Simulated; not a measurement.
# Sr7F16, r2SCAN: a self-consistent calculation at fixed positions

Program: an electronic-structure code (development build), plane waves with its own PAW datasets. The cell is a crystal's, with a point defect. It was generated, and needn't be a real material.

## Input

Lengths are in Å, energies in eV and positions fractional. Keys for the starting density, mixing and convergence are left out.

```yaml
crystal:
  lattice:
    - [0.0, 5.87853179, 5.87853179]
    - [5.87853179, 0.0, 5.87853179]
    - [5.87853179, 5.87853179, 0.0]
  atoms:
    - { symbol: Sr, position: [0.0, 0.0, 0.5] }
    - { symbol: Sr, position: [0.0, 0.5, 0.0] }
    - { symbol: Sr, position: [0.0, 0.5, 0.5] }
    - { symbol: Sr, position: [0.5, 0.0, 0.0] }
    - { symbol: Sr, position: [0.5, 0.0, 0.5] }
    - { symbol: Sr, position: [0.5, 0.5, 0.0] }
    - { symbol: Sr, position: [0.5, 0.5, 0.5] }
    - { symbol: F, position: [0.128929318, 0.128929318, 0.128929318], spin: 0.125 }
    - { symbol: F, position: [0.128929318, 0.128929318, 0.613212047], spin: 0.125 }
    - { symbol: F, position: [0.128929318, 0.613212047, 0.128929318], spin: 0.125 }
    - { symbol: F, position: [0.125, 0.625, 0.625] }
    - { symbol: F, position: [0.613212047, 0.128929318, 0.128929318], spin: 0.125 }
    - { symbol: F, position: [0.625, 0.125, 0.625] }
    - { symbol: F, position: [0.625, 0.625, 0.125] }
    - { symbol: F, position: [0.625, 0.625, 0.625] }
    - { symbol: F, position: [0.375, 0.375, 0.375] }
    - { symbol: F, position: [0.375, 0.375, 0.875] }
    - { symbol: F, position: [0.375, 0.875, 0.375] }
    - { symbol: F, position: [0.386787953, 0.871070682, 0.871070682], spin: 0.125 }
    - { symbol: F, position: [0.875, 0.375, 0.375] }
    - { symbol: F, position: [0.871070682, 0.386787953, 0.871070682], spin: 0.125 }
    - { symbol: F, position: [0.871070682, 0.871070682, 0.386787953], spin: 0.125 }
    - { symbol: F, position: [0.871070682, 0.871070682, 0.871070682], spin: 0.125 }
kpoints:
  mp_grid: { grid: [3, 3, 3], shift: [0.0, 0.0, 0.0] }
magnetization:
  spin_polarized: true
scf:
  occupations: { method: fermi_dirac }
hamiltonian:
  pseudopotentials: { kind: paw }
  xc: r2scan
basis:
  ecutwfc: 500
total_charge: -1
```

## Result

- Free energy: -37880.7249 eV per cell, -1646.9880 eV per atom (its zero depends on the PAW datasets)
- Energy extrapolated to zero smearing: -37880.5755 eV per cell
- Valence electrons: 183
- k-points at the start of the run: 4
- Spin: collinear
- Total spin moment of the cell: about 0.9 μB

Electrons near each atom are the smooth valence density's integral over a sphere (radii in Å: Sr 1.40, F 0.96). The spheres may overlap, only waves up to 11 Å⁻¹ are summed, and the values aren't ionic charges. The spin moments are the program's own, from other spheres that don't overlap.

| Atom | Electrons | Spin moment, μB |
|---|---|---|
| Sr 1 | 8.03 | 0.00 |
| Sr 2 | 8.03 | 0.00 |
| Sr 3 | 8.03 | 0.00 |
| Sr 4 | 8.03 | 0.00 |
| Sr 5 | 8.03 | 0.00 |
| Sr 6 | 8.03 | 0.00 |
| Sr 7 | 8.02 | 0.00 |
| F 8 | 6.69 | 0.10 |
| F 9 | 6.69 | 0.10 |
| F 10 | 6.69 | 0.10 |
| F 11 | 6.75 | 0.01 |
| F 12 | 6.69 | 0.10 |
| F 13 | 6.75 | 0.01 |
| F 14 | 6.75 | 0.01 |
| F 15 | 6.75 | 0.01 |
| F 16 | 6.75 | 0.01 |
| F 17 | 6.75 | 0.01 |
| F 18 | 6.75 | 0.01 |
| F 19 | 6.69 | 0.10 |
| F 20 | 6.75 | 0.01 |
| F 21 | 6.69 | 0.10 |
| F 22 | 6.69 | 0.10 |
| F 23 | 6.69 | 0.10 |

Long-wave Fourier components of the smooth valence density, as its integral over the cell times exp(-iG·r), in electrons:

| h k l | d, Å | Re | Im |
|---|---|---|---|
| 0 0 1 | 6.788 | -9.37 | 0.00 |
| 0 1 0 | 6.788 | -9.37 | 0.00 |
| 1 0 0 | 6.788 | -9.37 | 0.00 |
| 1 1 1 | 6.788 | -9.37 | 0.00 |
| 0 1 1 | 5.878 | -10.2 | 0.00 |
| 1 0 1 | 5.878 | -10.2 | 0.00 |
| 1 1 0 | 5.878 | -10.2 | 0.00 |
| 1 2 1 | 4.157 | -6.10 | 0.00 |
| 2 1 1 | 4.157 | -6.10 | 0.00 |
| 0 1 -1 | 4.157 | -6.10 | 0.00 |
| 1 0 -1 | 4.157 | -6.10 | 0.00 |
| 1 1 2 | 4.157 | -6.10 | 0.00 |
| 1 -1 0 | 4.157 | -6.10 | 0.00 |
| 1 1 -1 | 3.545 | -5.77 | 0.00 |

This state isn't known to be the ground state.
